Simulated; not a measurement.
# Au4Yb4Mg4, r2SCAN: a self-consistent calculation at fixed positions

Program: an electronic-structure code (development build), plane waves with its own PAW datasets. The cell matches entry 1510232 of the Crystallography Open Database, at 0.999 times its volume per atom.

## Input

Lengths are in Å, energies in eV and positions fractional. Keys for the starting density, mixing and convergence are left out.

```yaml
crystal:
  lattice:
    - [7.380868, 0.0, 0.0]
    - [0.0, 4.36015, 0.0]
    - [0.0, 0.0, 8.642333]
  atoms:
    - { symbol: Au, position: [0.2653, 0.25, 0.37258] }
    - { symbol: Au, position: [0.2347, 0.75, 0.87258] }
    - { symbol: Au, position: [0.7653, 0.25, 0.12742] }
    - { symbol: Au, position: [0.7347, 0.75, 0.62742] }
    - { symbol: Yb, position: [0.03405, 0.25, 0.67447] }
    - { symbol: Yb, position: [0.46595, 0.75, 0.17447] }
    - { symbol: Yb, position: [0.53405, 0.25, 0.82553] }
    - { symbol: Yb, position: [0.96595, 0.75, 0.32553] }
    - { symbol: Mg, position: [0.1391, 0.25, 0.0618] }
    - { symbol: Mg, position: [0.3609, 0.75, 0.5618] }
    - { symbol: Mg, position: [0.6391, 0.25, 0.4382] }
    - { symbol: Mg, position: [0.8609, 0.75, 0.9382] }
kpoints:
  mp_grid: { grid: [3, 4, 2], shift: [0.0, 0.0, 0.5] }
magnetization:
  spin_polarized: false
scf:
  occupations: { method: fermi_dirac }
  lower_state_search: standard
hamiltonian:
  pseudopotentials: { kind: paw }
  xc: r2scan
basis:
  ecutwfc: 500
```

## Result

- Free energy: -115591.9243 eV per cell, -9632.6604 eV per atom (its zero depends on the PAW datasets)
- Energy extrapolated to zero smearing: -115591.6808 eV per cell
- Valence electrons: 212
- k-points at the start of the run: 6
- Spin: not polarised

Electrons near each atom are the smooth valence density's integral over a sphere (radii in Å: Au 1.40, Yb 1.40, Mg 1.40). The spheres may overlap, only waves up to 11 Å⁻¹ are summed, and the values aren't ionic charges.

| Atom | Electrons |
|---|---|
| Au 1 | 17.94 |
| Au 2 | 17.94 |
| Au 3 | 17.94 |
| Au 4 | 17.94 |
| Yb 5 | 21.99 |
| Yb 6 | 21.99 |
| Yb 7 | 21.99 |
| Yb 8 | 21.99 |
| Mg 9 | 9.00 |
| Mg 10 | 9.00 |
| Mg 11 | 9.00 |
| Mg 12 | 9.00 |

Long-wave Fourier components of the smooth valence density, as its integral over the cell times exp(-iG·r), in electrons:

| h k l | d, Å | Re | Im |
|---|---|---|---|
| 1 0 1 | 5.613 | -12.3 | 0.00 |
| 1 0 -1 | 5.613 | -12.3 | 0.00 |
| 0 0 2 | 4.321 | -23.9 | 0.00 |
| 0 1 1 | 3.893 | 13.8 | 0.00 |
| 0 1 -1 | 3.893 | -13.8 | 0.00 |
| 1 0 2 | 3.729 | 25.7 | 0.00 |
| 1 0 -2 | 3.729 | -25.7 | 0.00 |
| 2 0 0 | 3.690 | 7.05 | 0.00 |
| 1 1 1 | 3.443 | 21.8 | 0.00 |
| 1 1 -1 | 3.443 | 21.8 | 0.00 |
| 1 -1 1 | 3.443 | -21.8 | 0.00 |
| 1 -1 -1 | 3.443 | -21.8 | 0.00 |
| 2 0 1 | 3.394 | 21.9 | 0.00 |
| 2 0 -1 | 3.394 | -21.9 | 0.00 |

This state isn't known to be the ground state.
